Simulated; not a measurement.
# Si4N4O2, a composed functional: a self-consistent calculation at fixed positions

Program: an electronic-structure code (development build), plane waves with its own PAW datasets. The cell is a known structure type with other elements put in, at an estimated volume. It was generated, and needn't be a real material.

## Input

Lengths are in Å, energies in eV and positions fractional. Keys for the starting density, mixing and convergence are left out.

```yaml
crystal:
  lattice:
    - [4.476399, 2.761768, 0.0]
    - [4.476399, -2.761768, 0.0]
    - [0.0, 0.0, -4.903615]
  atoms:
    - { symbol: Si, position: [0.322, 0.028, 0.656] }
    - { symbol: Si, position: [0.678, 0.972, 0.156] }
    - { symbol: Si, position: [0.972, 0.678, 0.656] }
    - { symbol: Si, position: [0.028, 0.322, 0.156] }
    - { symbol: "N", position: [0.342, 0.068, 0.334] }
    - { symbol: "N", position: [0.658, 0.932, 0.834] }
    - { symbol: "N", position: [0.932, 0.658, 0.334] }
    - { symbol: "N", position: [0.068, 0.342, 0.834] }
    - { symbol: O, position: [0.256, 0.744, 0.77] }
    - { symbol: O, position: [0.744, 0.256, 0.27] }
kpoints:
  mp_grid: { grid: [3, 3, 2], shift: [0, 0, 0] }
magnetization:
  spin_polarized: false
scf:
  occupations: { method: fermi_dirac, width: 0.0418 }
hamiltonian:
  pseudopotentials: { kind: paw }
  xc: { exchange: pbesol, correlation: pbesol, exx: { coeff: 0.208 } }
basis:
  ecutwfc: 420
```

## Result

The hybrid ran on the mesh above. Its free energy and density were then corrected to a 4×4×4 mesh, by adding the change that a PBEsol run showed between the two meshes.

- Free energy: -5156.0779 eV per cell, -515.6078 eV per atom (its zero depends on the PAW datasets)
- Valence electrons: 48
- k-points at the start of the run: 8
- Spin: not polarised

Electrons near each atom are the smooth valence density's integral over a sphere (radii in Å: Si 1.40, N 1.02, O 0.95). The spheres may overlap, only waves up to 11 Å⁻¹ are summed, and the values aren't ionic charges.

| Atom | Electrons |
|---|---|
| Si 1 | 5.50 |
| Si 2 | 5.50 |
| Si 3 | 5.50 |
| Si 4 | 5.50 |
| N 5 | 5.33 |
| N 6 | 5.33 |
| N 7 | 5.33 |
| N 8 | 5.33 |
| O 9 | 5.79 |
| O 10 | 5.79 |

Long-wave Fourier components of the smooth valence density, as its integral over the cell times exp(-iG·r), in electrons:

| h k l | d, Å | Re | Im |
|---|---|---|---|
| 0 1 0 | 4.701 | 5.02 | 0.00 |
| 1 0 0 | 4.701 | 5.02 | 0.00 |
| 1 1 0 | 4.476 | -8.50 | 0.00 |
| 0 1 1 | 3.393 | -8.16 | -1.42 |
| 0 1 -1 | 3.393 | 8.16 | -1.42 |
| 1 0 1 | 3.393 | 8.16 | 1.42 |
| 1 0 -1 | 3.393 | -8.16 | 1.42 |
| 1 -1 0 | 2.762 | -11.3 | 0.00 |
| 1 2 0 | 2.626 | -7.91 | 0.00 |
| 2 1 0 | 2.626 | -7.91 | 0.00 |
| 0 0 2 | 2.452 | -13.9 | 10.8 |
| 1 -1 1 | 2.406 | -9.01 | 6.83 |
| 1 -1 -1 | 2.406 | 9.01 | 6.83 |
| 0 2 0 | 2.350 | -5.85 | 0.00 |

This state isn't known to be the ground state.
